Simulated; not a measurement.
# SeSc, r2SCAN: a self-consistent calculation at fixed positions

Program: an electronic-structure code (development build), plane waves with its own PAW datasets. The cell is a known structure type with other elements put in, at an estimated volume. It was generated, and needn't be a real material.

## Input

Lengths are in Å, energies in eV and positions fractional. Keys for the starting density, mixing and convergence are left out.

```yaml
crystal:
  lattice:
    - [0.0, 2.789085, 2.789085]
    - [2.789085, 0.0, 2.789085]
    - [2.789085, 2.789085, 0.0]
  atoms:
    - { symbol: Se, position: [0.0, 0.0, 0.0] }
    - { symbol: Sc, position: [0.5, 0.5, 0.5] }
kpoints:
  mp_grid: { grid: [6, 6, 6], shift: [0.0, 0.0, 0.0] }
magnetization:
  spin_polarized: false
scf:
  occupations: { method: fermi_dirac }
  lower_state_search: "off"
hamiltonian:
  pseudopotentials: { kind: paw }
  xc: r2scan
basis:
  ecutwfc: 500
```

## Result

- Free energy: -7622.3267 eV per cell, -3811.1634 eV per atom (its zero depends on the PAW datasets)
- Energy extrapolated to zero smearing: -7622.3067 eV per cell
- Valence electrons: 27
- k-points at the start of the run: 16
- Spin: not polarised

Electrons near each atom are the smooth valence density's integral over a sphere (radii in Å: Se 1.40, Sc 1.40). The spheres may overlap, only waves up to 11 Å⁻¹ are summed, and the values aren't ionic charges.

| Atom | Electrons |
|---|---|
| Se 1 | 15.21 |
| Sc 2 | 9.45 |

Long-wave Fourier components of the smooth valence density, as its integral over the cell times exp(-iG·r), in electrons:

| h k l | d, Å | Re | Im |
|---|---|---|---|
| 0 1 0 | 3.221 | 4.77 | 0.00 |
| 1 0 0 | 3.221 | 4.77 | 0.00 |
| 0 0 1 | 3.221 | 4.77 | 0.00 |
| 1 1 1 | 3.221 | 4.77 | 0.00 |
| 0 1 1 | 2.789 | 16.3 | 0.00 |
| 1 0 1 | 2.789 | 16.3 | 0.00 |
| 1 1 0 | 2.789 | 16.3 | 0.00 |
| 1 -1 0 | 1.972 | 11.7 | 0.00 |
| 0 1 -1 | 1.972 | 11.7 | 0.00 |
| 1 0 -1 | 1.972 | 11.7 | 0.00 |
| 1 2 1 | 1.972 | 11.7 | 0.00 |
| 2 1 1 | 1.972 | 11.7 | 0.00 |
| 1 1 2 | 1.972 | 11.7 | 0.00 |
| 0 2 1 | 1.682 | 3.30 | 0.00 |

This state isn't known to be the ground state.
